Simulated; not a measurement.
# O4C4H2Li2, PBE: a self-consistent calculation at fixed positions

Program: an electronic-structure code (development build), plane waves with its own PAW datasets. The cell is strained, with displaced atoms. It was generated, and needn't be a real material.

## Input

Lengths are in Å, energies in eV and positions fractional. Keys for the starting density, mixing and convergence are left out.

```yaml
crystal:
  lattice:
    - [3.297969, 0.013, 0.023487]
    - [0.974511, 4.802339, -0.001682]
    - [0.49293, 1.632089, 7.271908]
  atoms:
    - { symbol: O, position: [0.894661, 0.817256, 0.712466] }
    - { symbol: O, position: [0.102244, 0.195578, 0.27906] }
    - { symbol: O, position: [0.591582, 0.272704, 0.64866] }
    - { symbol: O, position: [0.402503, 0.731329, 0.351851] }
    - { symbol: C, position: [0.798107, 0.058639, 0.755134] }
    - { symbol: C, position: [0.190854, 0.937021, 0.248386] }
    - { symbol: C, position: [0.914587, 0.104453, 0.931094] }
    - { symbol: C, position: [0.091799, 0.889543, 0.06217] }
    - { symbol: H, position: [0.855294, 0.334067, 0.948758] }
    - { symbol: H, position: [0.146754, 0.689838, 0.047039] }
    - { symbol: Li, position: [0.446896, 0.684589, 0.61701] }
    - { symbol: Li, position: [0.569479, 0.319933, 0.378883] }
kpoints:
  mp_grid: { grid: [6, 4, 3], shift: [0.0, 0.5, 0.5] }
magnetization:
  spin_polarized: false
scf:
  occupations: { method: fermi_dirac }
  lower_state_search: "off"
hamiltonian:
  pseudopotentials: { kind: paw }
  xc: pbe
basis:
  ecutwfc: 420
```

## Result

- Free energy: -3717.0257 eV per cell, -309.7521 eV per atom (its zero depends on the PAW datasets)
- Energy extrapolated to zero smearing: -3717.0257 eV per cell
- Valence electrons: 48
- k-points at the start of the run: 36
- Spin: not polarised

Electrons near each atom are the smooth valence density's integral over a sphere (radii in Å: O 0.95, C 1.06, H 0.66, Li 1.40). The spheres may overlap, only waves up to 11 Å⁻¹ are summed, and the values aren't ionic charges.

| Atom | Electrons |
|---|---|
| O 1 | 5.99 |
| O 2 | 5.92 |
| O 3 | 5.98 |
| O 4 | 6.01 |
| C 5 | 5.62 |
| C 6 | 5.48 |
| C 7 | 4.64 |
| C 8 | 4.72 |
| H 9 | 0.81 |
| H 10 | 1.01 |
| Li 11 | 3.60 |
| Li 12 | 3.58 |

Long-wave Fourier components of the smooth valence density, as its integral over the cell times exp(-iG·r), in electrons:

| h k l | d, Å | Re | Im |
|---|---|---|---|
| 0 0 1 | 7.271 | -4.59 | 0.07 |
| 0 1 0 | 4.684 | 10.4 | 0.07 |
| 0 1 1 | 4.396 | 5.38 | 0.28 |
| 0 0 2 | 3.636 | -11.6 | -0.20 |
| 0 1 -1 | 3.598 | 4.81 | -0.51 |
| 0 1 2 | 3.232 | -3.46 | 0.52 |
| 1 0 0 | 3.228 | 2.74 | 0.06 |
| 1 0 1 | 2.983 | -3.59 | -0.48 |
| 1 1 0 | 2.933 | 14.1 | 0.05 |
| 1 0 -1 | 2.919 | 23.2 | -0.04 |
| 1 1 1 | 2.888 | -14.5 | -0.06 |
| 0 1 -2 | 2.611 | -4.91 | 0.58 |
| 1 1 -1 | 2.579 | 12.5 | -0.07 |
| 1 1 2 | 2.489 | 8.37 | 0.22 |

This state isn't known to be the ground state.
